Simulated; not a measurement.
# MnN, PBE: a self-consistent calculation at fixed positions

Program: an electronic-structure code (development build), plane waves with its own PAW datasets. The cell is a known structure type with other elements put in, at an estimated volume. It was generated, and needn't be a real material.

## Input

Lengths are in Å, energies in eV and positions fractional. Keys for the starting density, mixing and convergence are left out.

```yaml
crystal:
  lattice:
    - [0.0, 2.14430079, 2.14430079]
    - [2.14430079, 0.0, 2.14430079]
    - [2.14430079, 2.14430079, 0.0]
  atoms:
    - { symbol: Mn, position: [0.0, 0.0, 0.0], spin: 4.0 }
    - { symbol: "N", position: [0.5, 0.5, 0.5] }
kpoints:
  mp_grid: { grid: [7, 7, 7], shift: [0.0, 0.0, 0.0] }
magnetization:
  spin_polarized: true
scf:
  occupations: { method: gaussian, width: 0.0631 }
hamiltonian:
  pseudopotentials: { kind: paw }
  xc: pbe
basis:
  ecutwfc: 420
```

## Result

- Free energy: -4283.0857 eV per cell, -2141.5429 eV per atom (its zero depends on the PAW datasets)
- Energy extrapolated to zero smearing: -4283.0840 eV per cell
- Valence electrons: 20
- k-points at the start of the run: 20
- Spin: collinear
- Total spin moment of the cell: about 3.4 μB

Electrons near each atom are the smooth valence density's integral over a sphere (radii in Å: Mn 1.40, N 1.02). The spheres may overlap, only waves up to 11 Å⁻¹ are summed, and the values aren't ionic charges. The spin moments are the program's own, from other spheres that don't overlap.

| Atom | Electrons | Spin moment, μB |
|---|---|---|
| Mn 1 | 14.65 | 3.04 |
| N 2 | 4.85 | 0.03 |

Long-wave Fourier components of the smooth valence density, as its integral over the cell times exp(-iG·r), in electrons:

| h k l | d, Å | Re | Im |
|---|---|---|---|
| 0 0 1 | 2.476 | 6.24 | 0.00 |
| 0 1 0 | 2.476 | 6.24 | 0.00 |
| 1 0 0 | 2.476 | 6.24 | 0.00 |
| 1 1 1 | 2.476 | 6.24 | 0.00 |
| 0 1 1 | 2.144 | 10.3 | 0.00 |
| 1 0 1 | 2.144 | 10.3 | 0.00 |
| 1 1 0 | 2.144 | 10.3 | 0.00 |
| 0 1 -1 | 1.516 | 6.36 | 0.00 |
| 1 0 -1 | 1.516 | 6.36 | 0.00 |
| 1 1 2 | 1.516 | 6.36 | 0.00 |
| 1 2 1 | 1.516 | 6.36 | 0.00 |
| 1 -1 0 | 1.516 | 6.36 | 0.00 |
| 2 1 1 | 1.516 | 6.36 | 0.00 |
| 0 1 2 | 1.293 | 3.42 | 0.00 |

This state isn't known to be the ground state.
